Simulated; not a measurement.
# Rb2F8Au2, a composed functional: a self-consistent calculation at fixed positions

Program: an electronic-structure code (development build), plane waves with its own PAW datasets. The cell is a known structure type with other elements put in, at an estimated volume, with no exact symmetry. It was generated, and needn't be a real material.

## Input

Lengths are in Å, energies in eV and positions fractional. Keys for the starting density, mixing and convergence are left out.

```yaml
crystal:
  lattice:
    - [-0.1741214, 5.84674305, 0.00460853]
    - [5.99389267, -0.1741214, 0.11738602]
    - [2.79734302, 2.83189316, -5.64255049]
  atoms:
    - { symbol: Rb, position: [0.250938, 0.263124, 0.486673] }
    - { symbol: Rb, position: [0.742151, 0.742078, 0.519146] }
    - { symbol: F, position: [0.768905, 0.286566, 0.749813] }
    - { symbol: F, position: [0.275554, 0.484816, 0.761486] }
    - { symbol: F, position: [0.383082, 0.901543, 0.811552] }
    - { symbol: F, position: [0.972883, 0.777145, 0.797317] }
    - { symbol: F, position: [0.705986, 0.550755, 0.24197] }
    - { symbol: F, position: [0.203802, 0.746079, 0.236367] }
    - { symbol: F, position: [0.068977, 0.22669, 0.204049] }
    - { symbol: F, position: [0.543335, 0.020337, 0.238202] }
    - { symbol: Au, position: [0.478982, 0.99955, 0.040134] }
    - { symbol: Au, position: [0.023719, 0.506678, 0.972417] }
kpoints:
  mp_grid: { grid: [4, 4, 3], shift: [0.5, 0.5, 0.5] }
magnetization:
  spin_polarized: false
scf:
  occupations: { method: fermi_dirac }
  lower_state_search: "off"
hamiltonian:
  pseudopotentials: { kind: paw }
  xc: { exchange: r2scan, correlation: pbesol }
total_charge: 2
basis:
  ecutwfc: 500
```

## Result

- Free energy: -39414.8681 eV per cell, -3284.5723 eV per atom (its zero depends on the PAW datasets)
- Energy extrapolated to zero smearing: -39414.6724 eV per cell
- Valence electrons: 110
- k-points at the start of the run: 24
- Spin: not polarised

Electrons near each atom are the smooth valence density's integral over a sphere (radii in Å: Rb 1.40, F 0.96, Au 1.40). The spheres may overlap, only waves up to 11 Å⁻¹ are summed, and the values aren't ionic charges.

| Atom | Electrons |
|---|---|
| Rb 1 | 7.48 |
| Rb 2 | 7.49 |
| F 3 | 6.62 |
| F 4 | 6.93 |
| F 5 | 6.62 |
| F 6 | 6.80 |
| F 7 | 6.61 |
| F 8 | 6.78 |
| F 9 | 6.67 |
| F 10 | 7.03 |
| Au 11 | 19.03 |
| Au 12 | 18.89 |

Long-wave Fourier components of the smooth valence density, as its integral over the cell times exp(-iG·r), in electrons:

| h k l | d, Å | Re | Im |
|---|---|---|---|
| 0 0 1 | 5.700 | 25.4 | -1.43 |
| 0 1 0 | 5.386 | -1.41 | 5.19 |
| 0 1 1 | 5.214 | 0.33 | -6.57 |
| 1 0 0 | 5.204 | 0.66 | -8.39 |
| 1 0 1 | 5.190 | 2.44 | 1.31 |
| 1 -1 0 | 4.307 | -30.4 | -1.85 |
| 1 1 1 | 4.061 | -29.0 | 6.65 |
| 1 -1 1 | 3.480 | -36.5 | -2.81 |
| 1 -1 -1 | 3.394 | -34.7 | 0.84 |
| 1 1 0 | 3.354 | -31.2 | -2.87 |
| 0 1 -1 | 3.267 | 4.43 | 9.99 |
| 1 1 2 | 3.263 | -39.1 | 4.81 |
| 1 0 -1 | 3.190 | 0.74 | -12.1 |
| 1 0 2 | 3.180 | 3.20 | 6.82 |

This state isn't known to be the ground state.
